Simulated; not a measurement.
# Na2Er2O3N, PBE +U: a self-consistent calculation at fixed positions

Program: an electronic-structure code (development build), plane waves with its own PAW datasets. The cell is a crystal's, with a point defect. It was generated, and needn't be a real material.

## Input

Lengths are in Å, energies in eV and positions fractional. Keys for the starting density, mixing and convergence are left out.

```yaml
crystal:
  lattice:
    - [5.127979, 3.080639, -0.045121]
    - [-1.691336, 3.049479, -0.01063]
    - [-1.728519, 0.97496, 5.648155]
  atoms:
    - { symbol: Na, position: [0.234531, 0.277615, 0.466475] }
    - { symbol: Na, position: [0.738375, 0.713704, 0.513134] }
    - { symbol: Er, position: [0.987263, 0.994226, 0.995905], spin: 3.0 }
    - { symbol: Er, position: [0.472231, 0.543803, 0.974064], spin: 3.0 }
    - { symbol: O, position: [0.145895, 0.573259, 0.845989] }
    - { symbol: O, position: [0.647835, 0.099591, 0.797636] }
    - { symbol: "N", position: [0.39303, 0.897847, 0.212262] }
    - { symbol: O, position: [0.912911, 0.408749, 0.231219] }
kpoints:
  mp_grid: { grid: [3, 5, 3], shift: [0.5, 0.0, 0.5] }
magnetization:
  spin_polarized: true
scf:
  occupations: { method: methfessel_paxton, width: 0.0729 }
hamiltonian:
  pseudopotentials: { kind: paw }
  xc: pbe
  hubbard: { projectors: atomic, sites: [{ species: Er, l: f, u_eff: 4.97 }] }
basis:
  ecutwfc: 420
```

## Result

- Free energy: -29240.1004 eV per cell, -3655.0125 eV per atom (its zero depends on the PAW datasets)
- Energy extrapolated to zero smearing: -29240.1004 eV per cell
- Valence electrons: 85
- k-points at the start of the run: 23
- Spin: collinear
- Total spin moment of the cell: about 7.0 μB

Electrons near each atom are the smooth valence density's integral over a sphere (radii in Å: Na 1.40, Er 1.40, O 0.95, N 1.02). The spheres may overlap, only waves up to 11 Å⁻¹ are summed, and the values aren't ionic charges. The spin moments are the program's own, from other spheres that don't overlap.

| Atom | Electrons | Spin moment, μB |
|---|---|---|
| Na 1 | 8.44 | 0.00 |
| Na 2 | 8.32 | 0.00 |
| Er 3 | 20.12 | 2.96 |
| Er 4 | 20.25 | 2.92 |
| O 5 | 5.79 | 0.02 |
| O 6 | 5.68 | 0.06 |
| N 7 | 4.67 | 0.64 |
| O 8 | 5.63 | 0.07 |

Long-wave Fourier components of the smooth valence density, as its integral over the cell times exp(-iG·r), in electrons:

| h k l | d, Å | Re | Im |
|---|---|---|---|
| 1 0 0 | 5.872 | 1.66 | -1.66 |
| 0 0 1 | 5.645 | 28.5 | 2.35 |
| 1 0 -1 | 4.516 | 3.17 | 0.99 |
| 1 0 1 | 3.734 | -1.20 | -7.07 |
| 0 1 0 | 3.335 | -3.73 | 3.57 |
| 0 1 1 | 3.325 | 0.23 | 4.69 |
| 1 1 0 | 3.015 | 11.8 | 0.37 |
| 2 0 0 | 2.936 | 14.7 | 3.56 |
| 1 -1 -1 | 2.923 | 12.5 | 5.48 |
| 1 1 1 | 2.864 | 24.8 | 9.65 |
| 2 0 -1 | 2.832 | 25.0 | 8.24 |
| 0 0 2 | 2.823 | 27.1 | 10.9 |
| 1 -1 0 | 2.797 | 23.0 | 10.5 |
| 1 0 -2 | 2.754 | -4.52 | -0.72 |

This state isn't known to be the ground state. An open f shell has many self-consistent states, and a run often ends in a higher one.
